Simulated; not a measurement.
# Lu2Ge4, a composed functional: a self-consistent calculation at fixed positions

Program: an electronic-structure code (development build), plane waves with its own PAW datasets. The cell is a known structure type with other elements put in, at an estimated volume. It was generated, and needn't be a real material.

## Input

Lengths are in Å, energies in eV and positions fractional. Keys for the starting density, mixing and convergence are left out.

```yaml
crystal:
  lattice:
    - [3.981126, 0.0, 0.0]
    - [1.990563, -7.827857, 0.0]
    - [0.0, 0.0, -3.943979]
  atoms:
    - { symbol: Lu, position: [0.106, 0.788, 0.75] }
    - { symbol: Lu, position: [0.894, 0.212, 0.25] }
    - { symbol: Ge, position: [0.75, 0.5, 0.75] }
    - { symbol: Ge, position: [0.25, 0.5, 0.25] }
    - { symbol: Ge, position: [0.441, 0.118, 0.75] }
    - { symbol: Ge, position: [0.559, 0.882, 0.25] }
kpoints:
  mp_grid: { grid: [5, 3, 5], shift: [0.5, 0.5, 0.5] }
magnetization:
  spin_polarized: false
scf:
  occupations: { method: fermi_dirac }
  lower_state_search: "off"
hamiltonian:
  pseudopotentials: { kind: paw }
  xc: { exchange: r2scan, correlation: pbesol }
basis:
  ecutwfc: 500
```

## Result

- Free energy: -46747.3113 eV per cell, -7791.2186 eV per atom (its zero depends on the PAW datasets)
- Energy extrapolated to zero smearing: -46747.2822 eV per cell
- Valence electrons: 106
- k-points at the start of the run: 24
- Spin: not polarised

Electrons near each atom are the smooth valence density's integral over a sphere (radii in Å: Lu 1.40, Ge 1.40). The spheres may overlap, only waves up to 11 Å⁻¹ are summed, and the values aren't ionic charges.

| Atom | Electrons |
|---|---|
| Lu 1 | 22.85 |
| Lu 2 | 22.85 |
| Ge 3 | 12.87 |
| Ge 4 | 12.87 |
| Ge 5 | 13.03 |
| Ge 6 | 13.03 |

Long-wave Fourier components of the smooth valence density, as its integral over the cell times exp(-iG·r), in electrons:

| h k l | d, Å | Re | Im |
|---|---|---|---|
| 0 1 0 | 7.828 | 4.13 | 0.00 |
| 0 2 0 | 3.914 | -10.9 | 0.00 |
| 1 0 0 | 3.858 | 10.2 | 0.00 |
| 1 1 0 | 3.858 | 10.2 | 0.00 |
| 0 1 1 | 3.522 | -22.0 | 0.00 |
| 0 1 -1 | 3.522 | 22.0 | 0.00 |
| 1 2 0 | 3.165 | -23.5 | 0.00 |
| 1 -1 0 | 3.165 | -23.5 | 0.00 |
| 0 2 1 | 2.778 | 3.52 | 0.00 |
| 0 2 -1 | 2.778 | -3.52 | 0.00 |
| 1 0 1 | 2.758 | 8.32 | 0.00 |
| 1 0 -1 | 2.758 | -8.32 | 0.00 |
| 1 1 1 | 2.758 | -8.32 | 0.00 |
| 1 1 -1 | 2.758 | 8.32 | 0.00 |

This state isn't known to be the ground state.
